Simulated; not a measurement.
# ReTmO6Ba2, a composed functional: a self-consistent calculation at fixed positions

Program: an electronic-structure code (development build), plane waves with its own PAW datasets. The cell matches entry 1534226 of the Crystallography Open Database, at 0.991 times its volume per atom.

## Input

Lengths are in Å, energies in eV and positions fractional. Keys for the starting density, mixing and convergence are left out.

```yaml
crystal:
  lattice:
    - [0.0, 4.158407, 4.158407]
    - [4.158407, 0.0, 4.158407]
    - [4.158407, 4.158407, 0.0]
  atoms:
    - { symbol: Re, position: [0.0, 0.0, 0.0] }
    - { symbol: Tm, position: [0.5, 0.5, 0.5] }
    - { symbol: O, position: [0.75, 0.25, 0.25] }
    - { symbol: O, position: [0.25, 0.75, 0.25] }
    - { symbol: O, position: [0.25, 0.75, 0.75] }
    - { symbol: O, position: [0.75, 0.25, 0.75] }
    - { symbol: O, position: [0.25, 0.25, 0.75] }
    - { symbol: O, position: [0.75, 0.75, 0.25] }
    - { symbol: Ba, position: [0.25, 0.25, 0.25] }
    - { symbol: Ba, position: [0.75, 0.75, 0.75] }
kpoints:
  mp_grid: { grid: [4, 4, 4], shift: [0.0, 0.0, 0.0] }
magnetization:
  spin_polarized: false
scf:
  occupations: { method: fermi_dirac }
  lower_state_search: "off"
hamiltonian:
  pseudopotentials: { kind: paw }
  xc: { exchange: { rpw86: 0.66, rpbe: 0.34 }, correlation: lda }
basis:
  ecutwfc: 420
```

## Result

- Free energy: -39645.1677 eV per cell, -3964.5168 eV per atom (its zero depends on the PAW datasets)
- Energy extrapolated to zero smearing: -39644.9783 eV per cell
- Valence electrons: 94
- k-points at the start of the run: 8
- Spin: not polarised

Electrons near each atom are the smooth valence density's integral over a sphere (radii in Å: Re 1.40, Tm 1.40, O 0.95, Ba 1.40). The spheres may overlap, only waves up to 11 Å⁻¹ are summed, and the values aren't ionic charges.

| Atom | Electrons |
|---|---|
| Re 1 | 13.63 |
| Tm 2 | 21.69 |
| O 3 | 5.75 |
| O 4 | 5.75 |
| O 5 | 5.75 |
| O 6 | 5.75 |
| O 7 | 5.75 |
| O 8 | 5.75 |
| Ba 9 | 7.36 |
| Ba 10 | 7.36 |

Long-wave Fourier components of the smooth valence density, as its integral over the cell times exp(-iG·r), in electrons:

| h k l | d, Å | Re | Im |
|---|---|---|---|
| 0 0 1 | 4.802 | -7.94 | 0.00 |
| 0 1 0 | 4.802 | -7.94 | 0.00 |
| 1 0 0 | 4.802 | -7.94 | 0.00 |
| 1 1 1 | 4.802 | -7.94 | 0.00 |
| 0 1 1 | 4.158 | 28.5 | 0.00 |
| 1 0 1 | 4.158 | 28.5 | 0.00 |
| 1 1 0 | 4.158 | 28.5 | 0.00 |
| 0 1 -1 | 2.940 | 21.1 | 0.00 |
| 1 0 -1 | 2.940 | 21.1 | 0.00 |
| 1 1 2 | 2.940 | 21.1 | 0.00 |
| 1 -1 0 | 2.940 | 21.1 | 0.00 |
| 1 2 1 | 2.940 | 21.1 | 0.00 |
| 2 1 1 | 2.940 | 21.1 | 0.00 |
| 0 1 2 | 2.508 | -7.49 | 0.00 |

This state isn't known to be the ground state.
